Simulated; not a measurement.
# Zn2SrSb2, a composed functional: a self-consistent calculation at fixed positions

Program: an electronic-structure code (development build), plane waves with its own PAW datasets. The cell is a slab in vacuum. It was generated, and needn't be a real material.

## Input

Lengths are in Å, energies in eV and positions fractional. Keys for the starting density, mixing and convergence are left out.

```yaml
crystal:
  lattice:
    - [4.339352, 0.0, 0.0]
    - [1.992615, 3.6706, 0.0]
    - [0.0, 0.0, 22.74438614]
  atoms:
    - { symbol: Zn, position: [0.304749, 0.334058, 0.59401904] }
    - { symbol: Zn, position: [0.676706, 0.709443, 0.49569844] }
    - { symbol: Sr, position: [0.003457, 0.977108, 0.37371859] }
    - { symbol: Sb, position: [0.320163, 0.382139, 0.46152815] }
    - { symbol: Sb, position: [0.681663, 0.669921, 0.62628141] }
kpoints:
  mp_grid: { grid: [5, 5, 1], shift: [0.0, 0.0, 0.0] }
magnetization:
  spin_polarized: false
scf:
  occupations: { method: fermi_dirac }
  lower_state_search: "off"
hamiltonian:
  pseudopotentials: { kind: paw }
  xc:
    exchange: { pbe: { weight: 1.0, kappa: 0.686, mu: 0.1689 } }
    correlation: { pbe: { weight: 1.0, beta: 0.041 } }
efield:
  axis: 3
  dipole_correction: true
basis:
  ecutwfc: 420
```

## Result

- Free energy: -23028.0396 eV per cell, -4605.6079 eV per atom (its zero depends on the PAW datasets)
- Energy extrapolated to zero smearing: -23027.9900 eV per cell
- Valence electrons: 64
- k-points at the start of the run: 13
- Spin: not polarised

Electrons near each atom are the smooth valence density's integral over a sphere (radii in Å: Zn 1.40, Sr 1.40, Sb 1.40). The spheres may overlap, only waves up to 11 Å⁻¹ are summed, and the values aren't ionic charges.

| Atom | Electrons |
|---|---|
| Zn 1 | 11.31 |
| Zn 2 | 11.32 |
| Sr 3 | 8.06 |
| Sb 4 | 13.38 |
| Sb 5 | 13.16 |

Long-wave Fourier components of the smooth valence density, as its integral over the cell times exp(-iG·r), in electrons:

| h k l | d, Å | Re | Im |
|---|---|---|---|
| 0 0 1 | 22.744 | -53.5 | 6.38 |
| 0 0 2 | 11.372 | 28.4 | -8.55 |
| 0 0 3 | 7.582 | -3.20 | 4.47 |
| 0 0 4 | 5.686 | -10.1 | 4.42 |
| 0 0 5 | 4.549 | 8.43 | -14.0 |
| 1 0 0 | 3.814 | -10.5 | -0.61 |
| 0 0 6 | 3.791 | 2.42 | 20.3 |
| 1 0 1 | 3.761 | 6.13 | -6.12 |
| 1 0 -1 | 3.761 | 14.2 | 9.35 |
| 0 1 0 | 3.671 | -14.1 | 3.78 |
| 1 1 0 | 3.656 | -16.6 | 3.36 |
| 0 1 1 | 3.624 | 10.3 | -10.5 |
| 0 1 -1 | 3.624 | 15.9 | 5.67 |
| 1 0 2 | 3.616 | -3.84 | 7.02 |

This state isn't known to be the ground state.
